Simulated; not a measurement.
# H2Li2O6, PBE: a self-consistent calculation at fixed positions

Program: an electronic-structure code (development build), plane waves with its own PAW datasets. The cell is a known structure type with other elements put in, at an estimated volume. It was generated, and needn't be a real material.

## Input

Lengths are in Å, energies in eV and positions fractional. Keys for the starting density, mixing and convergence are left out.

```yaml
crystal:
  lattice:
    - [2.141839, 3.709774, 0.0]
    - [-2.141839, 3.709774, 0.0]
    - [0.0, -2.473182, 4.220127]
  atoms:
    - { symbol: H, position: [0.3386, 0.3386, 0.0158] }
    - { symbol: H, position: [0.6614, 0.6614, 0.9842] }
    - { symbol: Li, position: [0.139, 0.139, 0.417] }
    - { symbol: Li, position: [0.861, 0.861, 0.583] }
    - { symbol: O, position: [0.2987, 0.5477, 0.7821] }
    - { symbol: O, position: [0.9357, 0.2987, 0.7821] }
    - { symbol: O, position: [0.5477, 0.9357, 0.7821] }
    - { symbol: O, position: [0.7013, 0.4523, 0.2179] }
    - { symbol: O, position: [0.0643, 0.7013, 0.2179] }
    - { symbol: O, position: [0.4523, 0.0643, 0.2179] }
kpoints:
  mp_grid: { grid: [5, 5, 4], shift: [0.0, 0.0, 0.0] }
magnetization:
  spin_polarized: false
scf:
  occupations: { method: methfessel_paxton, width: 0.2271 }
  lower_state_search: "off"
hamiltonian:
  pseudopotentials: { kind: paw }
  xc: pbe
basis:
  ecutwfc: 420
```

## Result

- Free energy: -3824.0264 eV per cell, -382.4026 eV per atom (its zero depends on the PAW datasets)
- Energy extrapolated to zero smearing: -3824.0146 eV per cell
- Valence electrons: 44
- k-points at the start of the run: 51
- Spin: not polarised

Electrons near each atom are the smooth valence density's integral over a sphere (radii in Å: H 0.66, Li 1.40, O 0.95). The spheres may overlap, only waves up to 11 Å⁻¹ are summed, and the values aren't ionic charges.

| Atom | Electrons |
|---|---|
| H 1 | 0.47 |
| H 2 | 0.47 |
| Li 3 | 4.77 |
| Li 4 | 4.77 |
| O 5 | 5.34 |
| O 6 | 5.34 |
| O 7 | 5.34 |
| O 8 | 5.34 |
| O 9 | 5.34 |
| O 10 | 5.34 |

Long-wave Fourier components of the smooth valence density, as its integral over the cell times exp(-iG·r), in electrons:

| h k l | d, Å | Re | Im |
|---|---|---|---|
| 0 0 1 | 4.220 | 3.47 | 0.00 |
| 1 0 0 | 3.560 | -1.10 | 0.00 |
| 0 1 0 | 3.560 | -1.10 | 0.00 |
| 1 1 -1 | 3.560 | -1.10 | 0.00 |
| 1 0 -1 | 3.201 | -4.01 | 0.00 |
| 0 1 -1 | 3.201 | -4.01 | 0.00 |
| 1 1 0 | 3.201 | -4.01 | 0.00 |
| 1 0 1 | 2.408 | -2.16 | 0.00 |
| 0 1 1 | 2.408 | -2.16 | 0.00 |
| 1 1 -2 | 2.408 | -2.16 | 0.00 |
| 1 -1 0 | 2.142 | -5.28 | 0.00 |
| 2 1 -1 | 2.142 | -5.28 | 0.00 |
| 1 2 -1 | 2.142 | -5.28 | 0.00 |
| 0 0 2 | 2.110 | -15.1 | 0.00 |

This state isn't known to be the ground state.
